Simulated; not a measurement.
# PdO2Ag2, HSE06: a self-consistent calculation at fixed positions

Program: an electronic-structure code (development build), plane waves with its own PAW datasets. The cell matches entry 1509691 of the Crystallography Open Database, at 1.013 times its volume per atom.

## Input

Lengths are in Å, energies in eV and positions fractional. Keys for the starting density, mixing and convergence are left out.

```yaml
crystal:
  lattice:
    - [0.0, 3.021337, 0.0]
    - [4.575376, 0.0, 0.0]
    - [2.287688, 1.510668, -4.970726]
  atoms:
    - { symbol: Pd, position: [0.0, 0.0, 0.0], spin: 1.0 }
    - { symbol: O, position: [0.3627, 0.8627, 0.2746], spin: 0.0 }
    - { symbol: O, position: [0.6373, 0.1373, 0.7254], spin: 0.0 }
    - { symbol: Ag, position: [0.35758, 0.35758, 0.28484], spin: 0.0 }
    - { symbol: Ag, position: [0.64242, 0.64242, 0.71516], spin: 0.0 }
kpoints:
  mp_grid: { grid: [4, 3, 2], shift: [0, 0, 0] }
magnetization:
  spin_polarized: true
scf:
  occupations: { method: fermi_dirac }
hamiltonian:
  pseudopotentials: { kind: paw }
  xc: hse06
basis:
  ecutwfc: 420
```

## Result

The hybrid ran on the mesh above. Its free energy and density were then corrected to a 6×4×4 mesh, by adding the change that a PBE run showed between the two meshes.

- Free energy: -23293.2947 eV per cell, -4658.6589 eV per atom (its zero depends on the PAW datasets)
- Valence electrons: 68
- Spin: collinear, with every site's spin moment under 0.01 μB

Electrons near each atom are the smooth valence density's integral over a sphere (radii in Å: Pd 1.40, O 0.95, Ag 1.40). The spheres may overlap, only waves up to 11 Å⁻¹ are summed, and the values aren't ionic charges.

| Atom | Electrons |
|---|---|
| Pd 1 | 17.60 |
| O 2 | 5.64 |
| O 3 | 5.64 |
| Ag 4 | 17.97 |
| Ag 5 | 17.97 |

Long-wave Fourier components of the smooth valence density, as its integral over the cell times exp(-iG·r), in electrons:

| h k l | d, Å | Re | Im |
|---|---|---|---|
| 0 0 1 | 4.971 | 6.44 | 0.00 |
| 0 1 0 | 4.156 | 1.76 | 0.00 |
| 0 1 1 | 4.156 | 1.76 | 0.00 |
| 1 0 0 | 2.891 | -9.78 | 0.00 |
| 1 0 1 | 2.891 | -9.78 | 0.00 |
| 0 1 2 | 2.684 | 24.4 | 0.00 |
| 0 1 -1 | 2.684 | 24.4 | 0.00 |
| 1 -1 0 | 2.521 | 24.1 | 0.00 |
| 1 1 1 | 2.521 | 24.1 | 0.00 |
| 0 0 2 | 2.485 | -17.1 | 0.00 |
| 0 2 1 | 2.288 | 35.8 | 0.00 |
| 1 -1 1 | 2.248 | 5.61 | 0.00 |
| 1 -1 -1 | 2.248 | 5.62 | 0.00 |
| 1 1 0 | 2.248 | 5.62 | 0.00 |

This state isn't known to be the ground state.
